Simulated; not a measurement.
# Cr2O6Sr2, r2SCAN +U: a self-consistent calculation at fixed positions

Program: an electronic-structure code (development build), plane waves with its own PAW datasets. The cell is a known structure type with other elements put in, at an estimated volume. It was generated, and needn't be a real material.

## Input

Lengths are in Å, energies in eV and positions fractional. Keys for the starting density, mixing and convergence are left out.

```yaml
crystal:
  lattice:
    - [3.84964637, 0.0, 0.0]
    - [0.0, 3.84964637, 0.0]
    - [0.0, 0.0, 7.69929273]
  symmetry: { detect: false, time_reversal: true }
  atoms:
    - { symbol: Cr, position: [0.0, 0.0, 0.0], spin: 2.0 }
    - { symbol: Cr, position: [0.0, 0.0, 0.5], spin: 2.0 }
    - { symbol: O, position: [0.5, 0.0, 0.0] }
    - { symbol: O, position: [0.5, 0.0, 0.5] }
    - { symbol: O, position: [0.0, 0.5, 0.0] }
    - { symbol: O, position: [0.0, 0.5, 0.5] }
    - { symbol: O, position: [0.0, 0.0, 0.25] }
    - { symbol: O, position: [0.0, 0.0, 0.75] }
    - { symbol: Sr, position: [0.5, 0.5, 0.25] }
    - { symbol: Sr, position: [0.5, 0.5, 0.75] }
kpoints:
  mp_grid: { grid: [5, 5, 3], shift: [0.5, 0.5, 0.0] }
magnetization:
  spin_polarized: true
scf:
  occupations: { method: fermi_dirac }
hamiltonian:
  pseudopotentials: { kind: paw }
  xc: r2scan
  hubbard:
    projectors: all-electron-ortho-atomic
    sites: [{ species: Cr, l: d, u_eff: 4.98 }]
basis:
  ecutwfc: 500
```

## Result

- Free energy: -17290.3371 eV per cell, -1729.0337 eV per atom (its zero depends on the PAW datasets)
- Energy extrapolated to zero smearing: -17290.2216 eV per cell
- Valence electrons: 84
- k-points at the start of the run: 38
- Spin: collinear
- Total spin moment of the cell: about 4.0 μB

Electrons near each atom are the smooth valence density's integral over a sphere (radii in Å: Cr 1.40, O 0.95, Sr 1.40). The spheres may overlap, only waves up to 11 Å⁻¹ are summed, and the values aren't ionic charges. The spin moments are the program's own, from other spheres that don't overlap.

| Atom | Electrons | Spin moment, μB |
|---|---|---|
| Cr 1 | 14.49 | 2.20 |
| Cr 2 | 14.49 | 2.20 |
| O 3 | 5.75 | -0.21 |
| O 4 | 5.75 | -0.21 |
| O 5 | 5.75 | -0.21 |
| O 6 | 5.75 | -0.21 |
| O 7 | 5.75 | -0.21 |
| O 8 | 5.75 | -0.21 |
| Sr 9 | 8.06 | 0.01 |
| Sr 10 | 8.06 | 0.01 |

Long-wave Fourier components of the smooth valence density, as its integral over the cell times exp(-iG·r), in electrons:

| h k l | d, Å | Re | Im |
|---|---|---|---|
| 0 1 0 | 3.850 | 19.3 | 0.00 |
| 1 0 0 | 3.850 | 19.3 | 0.00 |
| 0 0 2 | 3.850 | 19.3 | 0.00 |
| 1 1 0 | 2.722 | 16.9 | 0.00 |
| 1 -1 0 | 2.722 | 16.9 | 0.00 |
| 0 1 2 | 2.722 | 16.9 | 0.00 |
| 0 1 -2 | 2.722 | 16.9 | 0.00 |
| 1 0 2 | 2.722 | 16.9 | 0.00 |
| 1 0 -2 | 2.722 | 16.9 | 0.00 |
| 1 1 2 | 2.223 | -12.2 | 0.00 |
| 1 1 -2 | 2.223 | -12.2 | 0.00 |
| 1 -1 2 | 2.223 | -12.2 | 0.00 |
| 1 -1 -2 | 2.223 | -12.2 | 0.00 |
| 0 2 0 | 1.925 | 34.0 | 0.00 |

This state isn't known to be the ground state.
